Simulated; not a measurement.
# TePt2Cl6, Hartree-Fock: a self-consistent calculation at fixed positions

Program: an electronic-structure code (development build), plane waves with its own PAW datasets. The cell is a known structure type with other elements put in, at an estimated volume. It was generated, and needn't be a real material.

## Input

Lengths are in Å, energies in eV and positions fractional. Keys for the starting density, mixing and convergence are left out.

```yaml
crystal:
  lattice:
    - [0.0, 4.906981, 4.906981]
    - [4.906981, 0.0, 4.906981]
    - [4.906981, 4.906981, 0.0]
  atoms:
    - { symbol: Te, position: [0.0, 0.0, 0.0] }
    - { symbol: Pt, position: [0.25, 0.25, 0.25] }
    - { symbol: Pt, position: [0.75, 0.75, 0.75] }
    - { symbol: Cl, position: [0.755, 0.245, 0.245] }
    - { symbol: Cl, position: [0.245, 0.755, 0.245] }
    - { symbol: Cl, position: [0.245, 0.755, 0.755] }
    - { symbol: Cl, position: [0.755, 0.245, 0.755] }
    - { symbol: Cl, position: [0.245, 0.245, 0.755] }
    - { symbol: Cl, position: [0.755, 0.755, 0.245] }
kpoints:
  mp_grid: { grid: [2, 2, 2], shift: [0, 0, 0] }
magnetization:
  spin_polarized: false
scf:
  occupations: { method: gaussian, width: 0.0798 }
hamiltonian:
  pseudopotentials: { kind: paw }
  xc: hf
basis:
  ecutwfc: 420
```

## Result

The hybrid ran on the mesh above. Its free energy and density were then corrected to a 3×3×3 mesh, by adding the change that a PBE run showed between the two meshes.

- Free energy: -38084.2525 eV per cell, -4231.5836 eV per atom (its zero depends on the PAW datasets)
- Valence electrons: 94
- k-points at the start of the run: 3
- Spin: not polarised

Electrons near each atom are the smooth valence density's integral over a sphere (radii in Å: Te 1.40, Pt 1.40, Cl 1.28). The spheres may overlap, only waves up to 11 Å⁻¹ are summed, and the values aren't ionic charges.

| Atom | Electrons |
|---|---|
| Te 1 | 13.89 |
| Pt 2 | 16.84 |
| Pt 3 | 16.84 |
| Cl 4 | 6.20 |
| Cl 5 | 6.20 |
| Cl 6 | 6.20 |
| Cl 7 | 6.20 |
| Cl 8 | 6.20 |
| Cl 9 | 6.20 |

Long-wave Fourier components of the smooth valence density, as its integral over the cell times exp(-iG·r), in electrons:

| h k l | d, Å | Re | Im |
|---|---|---|---|
| 0 0 1 | 5.666 | 14.1 | 0.00 |
| 0 1 0 | 5.666 | 14.1 | 0.00 |
| 1 0 0 | 5.666 | 14.1 | 0.00 |
| 1 1 1 | 5.666 | 14.1 | 0.00 |
| 0 1 1 | 4.907 | -7.11 | 0.00 |
| 1 0 1 | 4.907 | -7.11 | 0.00 |
| 1 1 0 | 4.907 | -7.11 | 0.00 |
| 0 1 -1 | 3.470 | 26.6 | 0.00 |
| 1 0 -1 | 3.470 | 26.6 | 0.00 |
| 1 1 2 | 3.470 | 26.6 | 0.00 |
| 1 2 1 | 3.470 | 26.6 | 0.00 |
| 1 -1 0 | 3.470 | 26.6 | 0.00 |
| 2 1 1 | 3.470 | 26.6 | 0.00 |
| 0 1 2 | 2.959 | 8.76 | 0.00 |

This state isn't known to be the ground state.
